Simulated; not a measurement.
# Ba3Cd2P4, a composed functional: a self-consistent calculation at fixed positions

Program: an electronic-structure code (development build), plane waves with its own PAW datasets. The cell is a known structure type with other elements put in, then strained and with its atoms displaced. It was generated, and needn't be a real material.

## Input

Lengths are in Å, energies in eV and positions fractional. Keys for the starting density, mixing and convergence are left out.

```yaml
crystal:
  lattice:
    - [-0.000186, 4.374277, -0.005862]
    - [8.161881, -2.187483, 0.011026]
    - [2.642328, 0.008486, -6.438687]
  atoms:
    - { symbol: Ba, position: [0.137218, 0.273355, 0.417133] }
    - { symbol: Ba, position: [0.876165, 0.712926, 0.564411] }
    - { symbol: Ba, position: [0.052256, 0.018356, 0.012394] }
    - { symbol: Cd, position: [0.331557, 0.668661, 0.961324] }
    - { symbol: Cd, position: [0.675662, 0.336269, 0.053371] }
    - { symbol: P, position: [0.189995, 0.424436, 0.815385] }
    - { symbol: P, position: [0.786791, 0.585426, 0.18111] }
    - { symbol: P, position: [0.508113, 0.963294, 0.678708] }
    - { symbol: P, position: [0.521075, 0.031791, 0.312489] }
kpoints:
  mp_grid: { grid: [4, 3, 3], shift: [0.5, 0.5, 0.5] }
magnetization:
  spin_polarized: false
scf:
  occupations: { method: fermi_dirac }
  lower_state_search: "off"
hamiltonian:
  pseudopotentials: { kind: paw }
  xc: { exchange: pbe, correlation: vwn5 }
basis:
  ecutwfc: 420
```

## Result

- Free energy: -37752.6991 eV per cell, -4194.7443 eV per atom (its zero depends on the PAW datasets)
- Energy extrapolated to zero smearing: -37752.6842 eV per cell
- Valence electrons: 90
- k-points at the start of the run: 18
- Spin: not polarised

Electrons near each atom are the smooth valence density's integral over a sphere (radii in Å: Ba 1.40, Cd 1.40, P 1.39). The spheres may overlap, only waves up to 11 Å⁻¹ are summed, and the values aren't ionic charges.

| Atom | Electrons |
|---|---|
| Ba 1 | 7.44 |
| Ba 2 | 7.44 |
| Ba 3 | 7.47 |
| Cd 4 | 18.97 |
| Cd 5 | 19.02 |
| P 6 | 4.61 |
| P 7 | 4.63 |
| P 8 | 4.60 |
| P 9 | 4.69 |

Long-wave Fourier components of the smooth valence density, as its integral over the cell times exp(-iG·r), in electrons:

| h k l | d, Å | Re | Im |
|---|---|---|---|
| 0 1 0 | 7.554 | -12.8 | -0.42 |
| 0 0 1 | 6.441 | 28.7 | -3.01 |
| 0 1 1 | 6.195 | -26.9 | -0.43 |
| 1 -1 0 | 4.203 | -9.76 | -0.84 |
| 1 0 0 | 4.200 | -6.55 | -1.06 |
| 0 1 -1 | 4.181 | -1.70 | -0.32 |
| 0 2 1 | 3.982 | 0.29 | 0.37 |
| 0 2 0 | 3.777 | -11.5 | -1.46 |
| 1 0 1 | 3.706 | -2.77 | -1.30 |
| 1 -1 -1 | 3.698 | -3.27 | 0.35 |
| 0 1 2 | 3.475 | -14.0 | 2.32 |
| 1 -1 1 | 3.365 | -21.7 | -0.53 |
| 1 0 -1 | 3.357 | -20.4 | -1.78 |
| 1 -2 0 | 3.304 | 18.4 | 0.86 |

This state isn't known to be the ground state.
